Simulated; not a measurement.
# Ca7N2Tl3, PBEsol: a self-consistent calculation at fixed positions

Program: an electronic-structure code (development build), plane waves with its own PAW datasets. The cell is strained, with displaced atoms. It was generated, and needn't be a real material.

## Input

Lengths are in Å, energies in eV and positions fractional. Keys for the starting density, mixing and convergence are left out.

```yaml
crystal:
  lattice:
    - [5.052001, 0.003751, 0.006789]
    - [2.516524, -12.397345, 0.185833]
    - [-0.006761, 0.071914, -4.84923]
  atoms:
    - { symbol: Ca, position: [0.990768, 0.996869, 0.992253] }
    - { symbol: "N", position: [0.115302, 0.799858, 0.024076] }
    - { symbol: "N", position: [0.892886, 0.206433, 0.016402] }
    - { symbol: Ca, position: [0.394811, 0.20068, 0.990228] }
    - { symbol: Ca, position: [0.598594, 0.798002, 0.009656] }
    - { symbol: Ca, position: [0.201047, 0.613553, 0.014298] }
    - { symbol: Ca, position: [0.796078, 0.401084, 0.011992] }
    - { symbol: Tl, position: [0.31857, 0.413597, 0.502368] }
    - { symbol: Tl, position: [0.716855, 0.584675, 0.506253] }
    - { symbol: Tl, position: [0.495302, 0.995774, 0.494884] }
    - { symbol: Ca, position: [0.091156, 0.808993, 0.486072] }
    - { symbol: Ca, position: [0.909377, 0.202288, 0.511433] }
kpoints:
  mp_grid: { grid: [4, 2, 4], shift: [0.0, 0.0, 0.5] }
magnetization:
  spin_polarized: false
scf:
  occupations: { method: fermi_dirac }
  lower_state_search: "off"
hamiltonian:
  pseudopotentials: { kind: paw }
  xc: pbesol
basis:
  ecutwfc: 420
```

## Result

- Free energy: -47208.2607 eV per cell, -3934.0217 eV per atom (its zero depends on the PAW datasets)
- Energy extrapolated to zero smearing: -47208.1677 eV per cell
- Valence electrons: 119
- k-points at the start of the run: 16
- Spin: not polarised

Electrons near each atom are the smooth valence density's integral over a sphere (radii in Å: Ca 1.40, N 1.02, Tl 1.40). The spheres may overlap, only waves up to 11 Å⁻¹ are summed, and the values aren't ionic charges.

| Atom | Electrons |
|---|---|
| Ca 1 | 8.48 |
| N 2 | 4.73 |
| N 3 | 4.67 |
| Ca 4 | 8.46 |
| Ca 5 | 8.49 |
| Ca 6 | 8.51 |
| Ca 7 | 8.48 |
| Tl 8 | 11.32 |
| Tl 9 | 11.33 |
| Tl 10 | 11.35 |
| Ca 11 | 8.59 |
| Ca 12 | 8.52 |

Long-wave Fourier components of the smooth valence density, as its integral over the cell times exp(-iG·r), in electrons:

| h k l | d, Å | Re | Im |
|---|---|---|---|
| 0 1 0 | 12.395 | 0.50 | 0.83 |
| 0 2 0 | 6.198 | -0.86 | 1.80 |
| 1 0 0 | 4.952 | 3.33 | 0.45 |
| 1 1 0 | 4.949 | 6.01 | -0.84 |
| 0 0 1 | 4.848 | 1.71 | -1.97 |
| 0 1 -1 | 4.561 | 2.69 | 0.48 |
| 0 1 1 | 4.470 | 6.95 | 0.75 |
| 1 -1 0 | 4.313 | -1.94 | -2.08 |
| 1 2 0 | 4.307 | -4.21 | 0.27 |
| 0 3 0 | 4.132 | -6.98 | 1.88 |
| 0 2 -1 | 3.874 | -16.1 | -2.10 |
| 0 2 1 | 3.765 | -13.0 | -0.19 |
| 1 -2 0 | 3.541 | -13.0 | 2.71 |
| 1 3 0 | 3.536 | -12.9 | 2.21 |

This state isn't known to be the ground state.
